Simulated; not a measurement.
# Rb2Al2F8, PBE: a self-consistent calculation at fixed positions

Program: an electronic-structure code (development build), plane waves with its own PAW datasets. The cell is a slab in vacuum. It was generated, and needn't be a real material.

## Input

Lengths are in Å, energies in eV and positions fractional. Keys for the starting density, mixing and convergence are left out.

```yaml
crystal:
  lattice:
    - [5.214493, 0.0, 0.0]
    - [2.645144, -6.825454, 0.0]
    - [0.0, 0.0, 15.177979]
  atoms:
    - { symbol: Rb, position: [0.852743, 0.572905, 0.149952] }
    - { symbol: Rb, position: [0.239054, 0.757987, 0.305599] }
    - { symbol: Al, position: [0.145382, 0.073449, 0.056441] }
    - { symbol: Al, position: [0.569683, 0.176536, 0.21878] }
    - { symbol: F, position: [0.857604, 0.096905, 0.147536] }
    - { symbol: F, position: [0.266841, 0.257177, 0.293637] }
    - { symbol: F, position: [0.330396, 0.114497, 0.143857] }
    - { symbol: F, position: [0.785437, 0.260932, 0.316971] }
    - { symbol: F, position: [0.033281, 0.278855, 0.032333] }
    - { symbol: F, position: [0.497151, 0.418584, 0.190926] }
    - { symbol: F, position: [0.24813, 0.817268, 0.108447] }
    - { symbol: F, position: [0.684434, 0.959054, 0.281269] }
kpoints:
  mp_grid: { grid: [4, 3, 1], shift: [0.5, 0.5, 0.0] }
magnetization:
  spin_polarized: false
scf:
  occupations: { method: fermi_dirac }
  lower_state_search: "off"
hamiltonian:
  pseudopotentials: { kind: paw }
  xc: pbe
basis:
  ecutwfc: 420
```

## Result

- Free energy: -14086.4367 eV per cell, -1173.8697 eV per atom (its zero depends on the PAW datasets)
- Energy extrapolated to zero smearing: -14086.3651 eV per cell
- Valence electrons: 80
- k-points at the start of the run: 6
- Spin: not polarised

Electrons near each atom are the smooth valence density's integral over a sphere (radii in Å: Rb 1.40, Al 1.40, F 0.96). The spheres may overlap, only waves up to 11 Å⁻¹ are summed, and the values aren't ionic charges.

| Atom | Electrons |
|---|---|
| Rb 1 | 7.46 |
| Rb 2 | 7.43 |
| Al 3 | 5.12 |
| Al 4 | 4.51 |
| F 5 | 6.79 |
| F 6 | 6.68 |
| F 7 | 6.82 |
| F 8 | 6.60 |
| F 9 | 6.87 |
| F 10 | 6.78 |
| F 11 | 6.67 |
| F 12 | 6.75 |

Long-wave Fourier components of the smooth valence density, as its integral over the cell times exp(-iG·r), in electrons:

| h k l | d, Å | Re | Im |
|---|---|---|---|
| 0 0 1 | 15.178 | 22.1 | -62.1 |
| 0 0 2 | 7.589 | -26.4 | -20.3 |
| 0 1 0 | 6.825 | 8.22 | -16.2 |
| 0 1 1 | 6.225 | -9.01 | -11.6 |
| 0 1 -1 | 6.225 | 12.6 | 1.48 |
| 0 1 2 | 5.075 | -3.53 | 1.50 |
| 0 1 -2 | 5.075 | -1.46 | 4.52 |
| 0 0 3 | 5.059 | -1.50 | 1.34 |
| 1 1 0 | 4.880 | 5.95 | -4.10 |
| 1 0 0 | 4.862 | 2.80 | -4.40 |
| 1 1 1 | 4.646 | 1.93 | -15.5 |
| 1 1 -1 | 4.646 | -3.74 | -4.30 |
| 1 0 1 | 4.630 | 5.88 | -1.39 |
| 1 0 -1 | 4.630 | 8.05 | -7.90 |

This state isn't known to be the ground state.
